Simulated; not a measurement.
# OPH3, PBE: a self-consistent calculation at fixed positions

Program: an electronic-structure code (development build), plane waves with its own PAW datasets. The system is an isolated atom, molecule or cluster in a periodic box.

## Input

Lengths are in Å, energies in eV and positions fractional. Keys for the starting density, mixing and convergence are left out.

```yaml
crystal:
  lattice:
    - [10.299632, 0.0, 0.0]
    - [0.0, 10.043713, 0.0]
    - [0.0, 0.0, 9.748012]
  atoms:
    - { symbol: O, position: [0.462248794, 0.393734582, 0.490141744] }
    - { symbol: P, position: [0.602667704, 0.487071134, 0.467533928] }
    - { symbol: H, position: [0.383951316, 0.463375024, 0.482864174] }
    - { symbol: H, position: [0.616048684, 0.527790915, 0.594321673] }
    - { symbol: H, position: [0.540221237, 0.606265418, 0.405678327] }
kpoints:
  mp_grid: { grid: [1, 1, 1], shift: [0.0, 0.0, 0.0] }
magnetization:
  spin_polarized: false
scf:
  occupations: { method: fermi_dirac }
  lower_state_search: "off"
hamiltonian:
  pseudopotentials: { kind: paw }
  xc: pbe
basis:
  ecutwfc: 420
```

## Result

- Free energy: -1369.8199 eV per cell, -273.9640 eV per atom (its zero depends on the PAW datasets)
- Energy extrapolated to zero smearing: -1369.8199 eV per cell
- Valence electrons: 14
- k-points at the start of the run: 1
- Spin: not polarised

Electrons near each atom are the smooth valence density's integral over a sphere (radii in Å: O 0.95, P 1.39, H 0.66). The spheres may overlap, only waves up to 11 Å⁻¹ are summed, and the values aren't ionic charges.

| Atom | Electrons |
|---|---|
| O 1 | 5.77 |
| P 2 | 5.35 |
| H 3 | 0.82 |
| H 4 | 0.85 |
| H 5 | 0.71 |

Long-wave Fourier components of the smooth valence density, as its integral over the cell times exp(-iG·r), in electrons:

| h k l | d, Å | Re | Im |
|---|---|---|---|
| 1 0 0 | 10.300 | -11.7 | 1.68 |
| 0 1 0 | 10.044 | -11.6 | -3.63 |
| 0 0 1 | 9.748 | -12.7 | -1.41 |
| 1 1 0 | 7.191 | 8.61 | 1.56 |
| 1 -1 0 | 7.191 | 10.7 | -5.03 |
| 1 0 1 | 7.080 | 11.0 | -0.08 |
| 1 0 -1 | 7.080 | 10.5 | -2.44 |
| 0 1 1 | 6.995 | 10.4 | 4.69 |
| 0 1 -1 | 6.995 | 10.7 | 2.45 |
| 1 1 1 | 5.787 | -7.96 | -2.81 |
| 1 1 -1 | 5.787 | -7.73 | -0.99 |
| 1 -1 1 | 5.787 | -10.0 | 3.66 |
| 1 -1 -1 | 5.787 | -9.52 | 5.54 |
| 2 0 0 | 5.150 | 6.81 | -1.31 |

This state isn't known to be the ground state.
